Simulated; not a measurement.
# Lu2N2F6, r2SCAN: a self-consistent calculation at fixed positions

Program: an electronic-structure code (development build), plane waves with its own PAW datasets. The cell is a known structure type with other elements put in, at an estimated volume. It was generated, and needn't be a real material.

## Input

Lengths are in Å, energies in eV and positions fractional. Keys for the starting density, mixing and convergence are left out.

```yaml
crystal:
  lattice:
    - [2.202428, -4.940941, 0.0]
    - [0.0, 2.961335, -4.527043]
    - [6.643477, 0.0, 0.0]
  atoms:
    - { symbol: Lu, position: [0.0, 0.0, 0.0] }
    - { symbol: Lu, position: [0.0, 0.5, 0.5] }
    - { symbol: "N", position: [0.5, 0.75, 0.75] }
    - { symbol: "N", position: [0.5, 0.25, 0.25] }
    - { symbol: F, position: [0.986, 0.75, 0.75] }
    - { symbol: F, position: [0.5, 0.236, 0.75] }
    - { symbol: F, position: [0.014, 0.264, 0.75] }
    - { symbol: F, position: [0.014, 0.25, 0.25] }
    - { symbol: F, position: [0.5, 0.764, 0.25] }
    - { symbol: F, position: [0.986, 0.736, 0.25] }
kpoints:
  mp_grid: { grid: [4, 4, 3], shift: [0.0, 0.0, 0.0] }
magnetization:
  spin_polarized: false
scf:
  occupations: { method: gaussian, width: 0.2814 }
  lower_state_search: "off"
hamiltonian:
  pseudopotentials: { kind: paw }
  xc: r2scan
basis:
  ecutwfc: 500
```

## Result

- Free energy: -35115.8483 eV per cell, -3511.5848 eV per atom (its zero depends on the PAW datasets)
- Energy extrapolated to zero smearing: -35115.5415 eV per cell
- Valence electrons: 102
- k-points at the start of the run: 17
- Spin: not polarised

Electrons near each atom are the smooth valence density's integral over a sphere (radii in Å: Lu 1.40, N 1.02, F 0.96). The spheres may overlap, only waves up to 11 Å⁻¹ are summed, and the values aren't ionic charges.

| Atom | Electrons |
|---|---|
| Lu 1 | 23.03 |
| Lu 2 | 23.03 |
| N 3 | 4.05 |
| N 4 | 4.05 |
| F 5 | 6.76 |
| F 6 | 6.76 |
| F 7 | 6.76 |
| F 8 | 6.76 |
| F 9 | 6.76 |
| F 10 | 6.76 |

Long-wave Fourier components of the smooth valence density, as its integral over the cell times exp(-iG·r), in electrons:

| h k l | d, Å | Re | Im |
|---|---|---|---|
| 0 1 1 | 4.135 | 44.2 | 0.00 |
| 1 0 0 | 4.135 | 44.2 | 0.00 |
| 1 -1 1 | 4.135 | 44.2 | 0.00 |
| 0 1 -1 | 3.206 | 30.7 | 0.00 |
| 1 0 2 | 3.206 | 30.7 | 0.00 |
| 1 -1 -1 | 3.206 | 30.7 | 0.00 |
| 0 0 2 | 2.932 | -4.87 | 0.00 |
| 2 -1 1 | 2.705 | 27.8 | 0.00 |
| 1 1 1 | 2.705 | 27.8 | 0.00 |
| 1 -2 0 | 2.705 | 27.8 | 0.00 |
| 2 -1 0 | 2.456 | 3.40 | 0.00 |
| 1 1 0 | 2.456 | -3.40 | 0.00 |
| 1 1 2 | 2.456 | 3.40 | 0.00 |
| 1 -2 -1 | 2.456 | -3.40 | 0.00 |

This state isn't known to be the ground state.
